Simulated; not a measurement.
# Zr3F3O3Mo, PBE: a self-consistent calculation at fixed positions

Program: an electronic-structure code (development build), plane waves with its own PAW datasets. The cell is a known structure type with other elements put in, at an estimated volume. It was generated, and needn't be a real material.

## Input

Lengths are in Å, energies in eV and positions fractional. Keys for the starting density, mixing and convergence are left out.

```yaml
crystal:
  lattice:
    - [0.0, -3.073226, 4.421225]
    - [2.596761, -1.64364, -4.421225]
    - [5.582328, 0.0, 0.0]
  atoms:
    - { symbol: Zr, position: [0.2275, 0.455, 0.3175] }
    - { symbol: F, position: [0.8246, 0.9566, 0.6908] }
    - { symbol: F, position: [0.3526, 0.1772, 0.6908] }
    - { symbol: F, position: [0.132, 0.4846, 0.6908] }
    - { symbol: O, position: [0.2542, 0.1548, 0.1533] }
    - { symbol: O, position: [0.6919, 0.9461, 0.1533] }
    - { symbol: O, position: [0.9006, 0.5925, 0.1533] }
    - { symbol: Mo, position: [0.0, 0.0, 0.0] }
    - { symbol: Zr, position: [0.7349, 0.4698, 0.7953] }
    - { symbol: Zr, position: [0.51, 0.02, 0.47] }
kpoints:
  mp_grid: { grid: [4, 5, 4], shift: [0.5, 0.0, 0.0] }
magnetization:
  spin_polarized: false
scf:
  occupations: { method: fermi_dirac, width: 0.0121 }
  lower_state_search: "off"
hamiltonian:
  pseudopotentials: { kind: paw }
  xc: pbe
basis:
  ecutwfc: 420
```

## Result

- Free energy: -21631.6861 eV per cell, -2163.1686 eV per atom (its zero depends on the PAW datasets)
- Energy extrapolated to zero smearing: -21631.6831 eV per cell
- Valence electrons: 89
- k-points at the start of the run: 40
- Spin: not polarised

Electrons near each atom are the smooth valence density's integral over a sphere (radii in Å: Zr 1.40, F 0.96, O 0.95, Mo 1.40). The spheres may overlap, only waves up to 11 Å⁻¹ are summed, and the values aren't ionic charges.

| Atom | Electrons |
|---|---|
| Zr 1 | 10.29 |
| F 2 | 6.86 |
| F 3 | 6.86 |
| F 4 | 6.86 |
| O 5 | 5.94 |
| O 6 | 5.94 |
| O 7 | 5.94 |
| Mo 8 | 15.45 |
| Zr 9 | 10.24 |
| Zr 10 | 10.41 |

Long-wave Fourier components of the smooth valence density, as its integral over the cell times exp(-iG·r), in electrons:

| h k l | d, Å | Re | Im |
|---|---|---|---|
| 0 0 1 | 4.637 | 3.20 | 3.10 |
| 1 -1 0 | 4.421 | 7.75 | 0.67 |
| 0 1 1 | 4.421 | 7.74 | 0.67 |
| 1 0 0 | 4.421 | 7.74 | -0.67 |
| 0 1 0 | 3.873 | 8.13 | -8.51 |
| 1 -1 -1 | 3.873 | 8.14 | -8.51 |
| 1 0 1 | 3.873 | 8.13 | 8.52 |
| 1 -1 1 | 2.788 | 17.2 | -5.03 |
| 0 1 2 | 2.788 | 17.2 | -5.03 |
| 1 0 -1 | 2.788 | 17.2 | 5.04 |
| 1 -2 -1 | 2.692 | 11.6 | -1.62 |
| 1 1 1 | 2.692 | 11.6 | -1.62 |
| 2 -1 0 | 2.692 | 11.6 | 1.62 |
| 0 1 -1 | 2.389 | 0.00 | 3.58 |

This state isn't known to be the ground state.
